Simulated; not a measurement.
# Te2Be2Na2, PBE: a self-consistent calculation at fixed positions

Program: an electronic-structure code (development build), plane waves with its own PAW datasets. The cell is a known structure type with other elements put in, then strained and with its atoms displaced. It was generated, and needn't be a real material.

## Input

Lengths are in Å, energies in eV and positions fractional. Keys for the starting density, mixing and convergence are left out.

```yaml
crystal:
  lattice:
    - [4.332528, 0.069346, -0.031176]
    - [-2.106209, 3.6225, -0.019879]
    - [-0.070117, -0.092107, 9.503728]
  atoms:
    - { symbol: Te, position: [0.349796, 0.693759, 0.256098] }
    - { symbol: Te, position: [0.683937, 0.321512, 0.72213] }
    - { symbol: Be, position: [0.333816, 0.622295, 0.743594] }
    - { symbol: Be, position: [0.64613, 0.313231, 0.236958] }
    - { symbol: Na, position: [0.00416, 0.994823, 0.999243] }
    - { symbol: Na, position: [0.991167, 0.007789, 0.503484] }
kpoints:
  mp_grid: { grid: [5, 5, 2], shift: [0.5, 0.0, 0.5] }
magnetization:
  spin_polarized: false
scf:
  occupations: { method: fermi_dirac }
  lower_state_search: "off"
hamiltonian:
  pseudopotentials: { kind: paw }
  xc: pbe
basis:
  ecutwfc: 420
```

## Result

- Free energy: -17118.1711 eV per cell, -2853.0285 eV per atom (its zero depends on the PAW datasets)
- Energy extrapolated to zero smearing: -17118.0978 eV per cell
- Valence electrons: 54
- k-points at the start of the run: 25
- Spin: not polarised

Electrons near each atom are the smooth valence density's integral over a sphere (radii in Å: Te 1.40, Be 1.31, Na 1.40). The spheres may overlap, only waves up to 11 Å⁻¹ are summed, and the values aren't ionic charges.

| Atom | Electrons |
|---|---|
| Te 1 | 14.20 |
| Te 2 | 14.18 |
| Be 3 | 1.68 |
| Be 4 | 1.73 |
| Na 5 | 8.19 |
| Na 6 | 8.24 |

Long-wave Fourier components of the smooth valence density, as its integral over the cell times exp(-iG·r), in electrons:

| h k l | d, Å | Re | Im |
|---|---|---|---|
| 0 0 1 | 9.502 | -3.10 | 0.02 |
| 0 0 2 | 4.751 | -11.2 | -3.90 |
| 1 0 0 | 3.780 | 2.20 | 1.32 |
| 1 -1 0 | 3.674 | 0.29 | 1.21 |
| 0 1 0 | 3.655 | 4.70 | 0.06 |
| 1 0 -1 | 3.539 | 18.0 | -4.20 |
| 1 0 1 | 3.486 | -15.9 | 0.43 |
| 0 1 -1 | 3.433 | -17.0 | 2.71 |
| 1 -1 -1 | 3.430 | -13.7 | 0.30 |
| 1 -1 1 | 3.424 | 16.5 | -0.65 |
| 0 1 1 | 3.390 | 18.7 | 0.80 |
| 0 0 3 | 3.167 | 5.91 | 1.79 |
| 1 0 -2 | 2.990 | 19.2 | -0.97 |
| 1 0 2 | 2.926 | 26.0 | 0.45 |

This state isn't known to be the ground state.
